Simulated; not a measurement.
# Se4V2O10, r2SCAN +U: a self-consistent calculation at fixed positions

Program: an electronic-structure code (development build), plane waves with its own PAW datasets. The cell is a known structure type with other elements put in, at an estimated volume. It was generated, and needn't be a real material.

## Input

Lengths are in Å, energies in eV and positions fractional. Keys for the starting density, mixing and convergence are left out.

```yaml
crystal:
  lattice:
    - [0.0, 5.532699, 0.0]
    - [6.079788, -2.766349, 0.0]
    - [2.205982, 0.0, -6.829833]
  atoms:
    - { symbol: Se, position: [0.45063, 0.72288, 0.3207] }
    - { symbol: Se, position: [0.72775, 0.27712, 0.1793] }
    - { symbol: Se, position: [0.54937, 0.27712, 0.6793] }
    - { symbol: Se, position: [0.27225, 0.72288, 0.8207] }
    - { symbol: V, position: [0.0, 0.0, 0.5], spin: 2.0 }
    - { symbol: V, position: [0.0, 0.0, 0.0], spin: -2.0 }
    - { symbol: O, position: [0.6414, 0.7428, 0.5029] }
    - { symbol: O, position: [0.8986, 0.2572, 0.9971] }
    - { symbol: O, position: [0.3586, 0.2572, 0.4971] }
    - { symbol: O, position: [0.1014, 0.7428, 0.0029] }
    - { symbol: O, position: [0.4484, 0.0, 0.25] }
    - { symbol: O, position: [0.5516, 0.0, 0.75] }
    - { symbol: O, position: [0.6422, 0.742, 0.1313] }
    - { symbol: O, position: [0.9002, 0.258, 0.3687] }
    - { symbol: O, position: [0.3578, 0.258, 0.8687] }
    - { symbol: O, position: [0.0998, 0.742, 0.6313] }
kpoints:
  mp_grid: { grid: [4, 3, 3], shift: [0.5, 0.5, 0.0] }
magnetization:
  spin_polarized: true
scf:
  occupations: { method: gaussian, width: 0.0345 }
hamiltonian:
  pseudopotentials: { kind: paw }
  xc: r2scan
  hubbard:
    sites: [{ species: V, l: d, u_eff: 3.72 }]
    projectors: all-electron-ortho-atomic
basis:
  ecutwfc: 500
```

## Result

- Free energy: -33420.8888 eV per cell, -2088.8056 eV per atom (its zero depends on the PAW datasets)
- Energy extrapolated to zero smearing: -33420.8888 eV per cell
- Valence electrons: 150
- k-points at the start of the run: 18
- Spin: collinear
- Total spin moment of the cell: about 0.0 μB

Electrons near each atom are the smooth valence density's integral over a sphere (radii in Å: Se 1.40, V 1.40, O 0.95). The spheres may overlap, only waves up to 11 Å⁻¹ are summed, and the values aren't ionic charges. The spin moments are the program's own, from other spheres that don't overlap.

| Atom | Electrons | Spin moment, μB |
|---|---|---|
| Se 1 | 16.71 | 0.00 |
| Se 2 | 16.71 | 0.00 |
| Se 3 | 16.71 | 0.00 |
| Se 4 | 16.71 | 0.00 |
| V 5 | 12.31 | 2.12 |
| V 6 | 12.31 | -2.12 |
| O 7 | 5.84 | -0.01 |
| O 8 | 5.84 | 0.01 |
| O 9 | 5.84 | -0.01 |
| O 10 | 5.84 | 0.01 |
| O 11 | 5.84 | 0.00 |
| O 12 | 5.84 | 0.00 |
| O 13 | 5.84 | 0.01 |
| O 14 | 5.84 | -0.01 |
| O 15 | 5.84 | 0.01 |
| O 16 | 5.84 | -0.01 |

Long-wave Fourier components of the smooth valence density, as its integral over the cell times exp(-iG·r), in electrons:

| h k l | d, Å | Re | Im |
|---|---|---|---|
| 0 1 0 | 5.785 | 21.5 | 0.00 |
| 1 0 0 | 4.991 | -14.2 | 0.00 |
| 1 -1 0 | 4.991 | -14.2 | 0.00 |
| 1 0 1 | 4.311 | 36.2 | 0.00 |
| 1 -1 -1 | 4.311 | -36.2 | 0.00 |
| 1 0 -1 | 3.797 | -8.62 | 0.00 |
| 1 -1 1 | 3.797 | 8.62 | 0.00 |
| 0 1 2 | 3.440 | -2.22 | 0.00 |
| 0 0 2 | 3.415 | -2.33 | 0.00 |
| 1 1 1 | 3.195 | -21.9 | 0.00 |
| 1 -2 -1 | 3.195 | 21.9 | 0.00 |
| 1 1 0 | 3.164 | 37.0 | 0.00 |
| 1 -2 0 | 3.164 | 37.0 | 0.00 |
| 1 -1 -2 | 3.011 | 64.5 | 0.00 |

This state isn't known to be the ground state.
